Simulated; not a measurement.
# Fe8Se16Co, r2SCAN +U: a self-consistent calculation at fixed positions

Program: an electronic-structure code (development build), plane waves with its own PAW datasets. The cell is a crystal's, with a point defect. It was generated, and needn't be a real material.

## Input

Lengths are in Å, energies in eV and positions fractional. Keys for the starting density, mixing and convergence are left out.

```yaml
crystal:
  lattice:
    - [4.60794, 5.868163, -3.495528]
    - [-0.053282, 5.905794, 3.484876]
    - [4.773439, -5.98109, 3.535002]
  atoms:
    - { symbol: Fe, position: [0.014181, 0.011271, 0.003865] }
    - { symbol: Fe, position: [0.508092, 0.993067, 0.546305] }
    - { symbol: Fe, position: [0.227759, 0.485958, 0.753403] }
    - { symbol: Fe, position: [0.739033, 0.536164, 0.283623] }
    - { symbol: Fe, position: [0.248257, 0.495995, 0.243455] }
    - { symbol: Fe, position: [0.977253, 0.037786, 0.485114] }
    - { symbol: Fe, position: [0.743508, 0.498408, 0.771456] }
    - { symbol: Fe, position: [0.522653, 0.972975, 0.000725] }
    - { symbol: Se, position: [0.451574, 0.742912, 0.754015] }
    - { symbol: Se, position: [0.184721, 0.181844, 0.975119] }
    - { symbol: Se, position: [0.971679, 0.713825, 0.286837] }
    - { symbol: Se, position: [0.688817, 0.186169, 0.511237] }
    - { symbol: Se, position: [0.338007, 0.824261, 0.484457] }
    - { symbol: Se, position: [0.05296, 0.337222, 0.738081] }
    - { symbol: Se, position: [0.81495, 0.797377, 0.980551] }
    - { symbol: Se, position: [0.535367, 0.279886, 0.213242] }
    - { symbol: Se, position: [0.225066, 0.329469, 0.429771] }
    - { symbol: Se, position: [0.014111, 0.801185, 0.703294] }
    - { symbol: Se, position: [0.722763, 0.330104, 0.971849] }
    - { symbol: Se, position: [0.521355, 0.830854, 0.182133] }
    - { symbol: Se, position: [0.484231, 0.198529, 0.813257] }
    - { symbol: Se, position: [0.213634, 0.674437, 0.053852] }
    - { symbol: Se, position: [0.941228, 0.24432, 0.279464] }
    - { symbol: Se, position: [0.749208, 0.694186, 0.546206] }
    - { symbol: Co, position: [0.755408, 0.993414, 0.285944] }
kpoints:
  mp_grid: { grid: [3, 3, 3], shift: [0.0, 0.0, 0.5] }
magnetization:
  spin_polarized: false
scf:
  occupations: { method: fermi_dirac, width: 0.1438 }
  lower_state_search: "off"
hamiltonian:
  pseudopotentials: { kind: paw }
  xc: r2scan
  hubbard:
    projectors: atomic
    sites:
      - { species: Co, l: d, u_eff: 4.49 }
      - { species: Fe, l: d, u_eff: 1.65 }
basis:
  ecutwfc: 500
```

## Result

- Free energy: -128647.1470 eV per cell, -5145.8859 eV per atom (its zero depends on the PAW datasets)
- Energy extrapolated to zero smearing: -128646.8808 eV per cell
- Valence electrons: 401
- k-points at the start of the run: 14
- Spin: not polarised

Electrons near each atom are the smooth valence density's integral over a sphere (radii in Å: Fe 1.40, Se 1.40, Co 1.39). The spheres may overlap, only waves up to 11 Å⁻¹ are summed, and the values aren't ionic charges.

| Atom | Electrons |
|---|---|
| Fe 1 | 16.16 |
| Fe 2 | 16.80 |
| Fe 3 | 16.59 |
| Fe 4 | 16.90 |
| Fe 5 | 16.34 |
| Fe 6 | 16.59 |
| Fe 7 | 16.09 |
| Fe 8 | 17.10 |
| Se 9 | 15.50 |
| Se 10 | 15.31 |
| Se 11 | 15.75 |
| Se 12 | 15.80 |
| Se 13 | 15.70 |
| Se 14 | 15.67 |
| Se 15 | 15.39 |
| Se 16 | 15.57 |
| Se 17 | 15.16 |
| Se 18 | 15.32 |
| Se 19 | 15.35 |
| Se 20 | 15.44 |
| Se 21 | 15.58 |
| Se 22 | 15.33 |
| Se 23 | 15.61 |
| Se 24 | 15.67 |
| Co 25 | 18.78 |

Eigenvalues of the Hubbard occupation matrices (for one spin):

- Fe 1 3d: 0.44 0.49 0.92 0.92 0.95
- Fe 2 3d: 0.47 0.59 0.89 0.90 0.94
- Fe 3 3d: 0.49 0.56 0.88 0.92 0.95
- Fe 4 3d: 0.52 0.58 0.89 0.91 0.92
- Fe 5 3d: 0.46 0.54 0.90 0.92 0.95
- Fe 6 3d: 0.48 0.57 0.82 0.93 0.94
- Fe 7 3d: 0.46 0.49 0.90 0.93 0.95
- Fe 8 3d: 0.56 0.62 0.82 0.91 0.94
- Co 25 3d: 0.76 0.77 0.86 0.94 0.96

Long-wave Fourier components of the smooth valence density, as its integral over the cell times exp(-iG·r), in electrons:

| h k l | d, Å | Re | Im |
|---|---|---|---|
| 0 0 1 | 7.477 | 1.81 | -13.2 |
| 1 0 0 | 7.339 | 1.73 | 22.5 |
| 1 0 -1 | 6.037 | -22.9 | -4.20 |
| 0 1 0 | 6.011 | 14.9 | 2.36 |
| 1 1 -1 | 5.914 | -16.1 | 12.9 |
| 0 1 -1 | 5.578 | -1.38 | 6.57 |
| 1 1 0 | 5.492 | -19.8 | 17.4 |
| 1 0 1 | 4.690 | 15.7 | -12.6 |
| 0 1 1 | 4.117 | -3.49 | -12.9 |
| 1 -1 0 | 4.105 | -11.4 | 21.8 |
| 1 1 -2 | 4.089 | 8.25 | -17.4 |
| 2 1 -1 | 4.010 | 21.4 | -11.0 |
| 0 0 2 | 3.739 | -11.0 | 11.5 |
| 1 0 -2 | 3.725 | 3.47 | -18.6 |

This state isn't known to be the ground state.
